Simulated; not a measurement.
# Ni4Bi8, r2SCAN: a self-consistent calculation at fixed positions

Program: an electronic-structure code (development build), plane waves with its own PAW datasets. The cell is strained, with displaced atoms. It was generated, and needn't be a real material.

## Input

Lengths are in Å, energies in eV and positions fractional. Keys for the starting density, mixing and convergence are left out.

```yaml
crystal:
  lattice:
    - [0.016069, 8.042428, 0.104424]
    - [6.275279, -1.997876, 0.068681]
    - [0.950272, -0.067828, -5.413151]
  atoms:
    - { symbol: Ni, position: [0.096989, 0.472688, 0.570948] }
    - { symbol: Ni, position: [0.621481, 0.485863, 0.644594] }
    - { symbol: Ni, position: [0.392959, 0.542627, 0.336225] }
    - { symbol: Ni, position: [0.849123, 0.571678, 0.345738] }
    - { symbol: Bi, position: [0.211943, 0.879986, 0.313699] }
    - { symbol: Bi, position: [0.715848, 0.839401, 0.312673] }
    - { symbol: Bi, position: [0.286722, 0.157817, 0.660217] }
    - { symbol: Bi, position: [0.814386, 0.179933, 0.70165] }
    - { symbol: Bi, position: [0.065642, 0.320186, 0.193544] }
    - { symbol: Bi, position: [0.573115, 0.29767, 0.17154] }
    - { symbol: Bi, position: [0.412982, 0.662955, 0.852377] }
    - { symbol: Bi, position: [0.958544, 0.696872, 0.873181] }
kpoints:
  mp_grid: { grid: [3, 3, 4], shift: [0.5, 0.0, 0.5] }
magnetization:
  spin_polarized: false
scf:
  occupations: { method: gaussian, width: 0.1813 }
  lower_state_search: "off"
hamiltonian:
  pseudopotentials: { kind: paw }
  xc: r2scan
basis:
  ecutwfc: 500
```

## Result

- Free energy: -122667.1231 eV per cell, -10222.2603 eV per atom (its zero depends on the PAW datasets)
- Energy extrapolated to zero smearing: -122667.0717 eV per cell
- Valence electrons: 192
- k-points at the start of the run: 18
- Spin: not polarised

Electrons near each atom are the smooth valence density's integral over a sphere (radii in Å: Ni 1.38, Bi 1.40). The spheres may overlap, only waves up to 11 Å⁻¹ are summed, and the values aren't ionic charges.

| Atom | Electrons |
|---|---|
| Ni 1 | 17.89 |
| Ni 2 | 17.69 |
| Ni 3 | 17.72 |
| Ni 4 | 17.98 |
| Bi 5 | 12.92 |
| Bi 6 | 13.00 |
| Bi 7 | 12.90 |
| Bi 8 | 12.87 |
| Bi 9 | 12.93 |
| Bi 10 | 12.83 |
| Bi 11 | 12.84 |
| Bi 12 | 12.85 |

Long-wave Fourier components of the smooth valence density, as its integral over the cell times exp(-iG·r), in electrons:

| h k l | d, Å | Re | Im |
|---|---|---|---|
| 1 0 0 | 7.667 | 2.52 | 1.72 |
| 0 1 0 | 6.201 | -56.1 | 3.99 |
| 1 -1 0 | 5.741 | 5.91 | -5.36 |
| 0 0 1 | 5.426 | -36.5 | -11.8 |
| 1 0 1 | 4.481 | -3.35 | 1.96 |
| 0 1 1 | 4.447 | 31.4 | 5.59 |
| 1 0 -1 | 4.379 | -2.55 | 0.61 |
| 1 1 0 | 4.237 | 0.98 | -5.22 |
| 1 -1 -1 | 4.223 | -3.36 | 3.50 |
| 2 0 0 | 3.834 | -3.17 | 1.22 |
| 2 -1 0 | 3.815 | -9.96 | 3.12 |
| 0 1 -1 | 3.796 | 10.4 | -0.04 |
| 1 -1 1 | 3.713 | -3.41 | -3.93 |
| 1 1 1 | 3.556 | 11.9 | 15.8 |

This state isn't known to be the ground state.
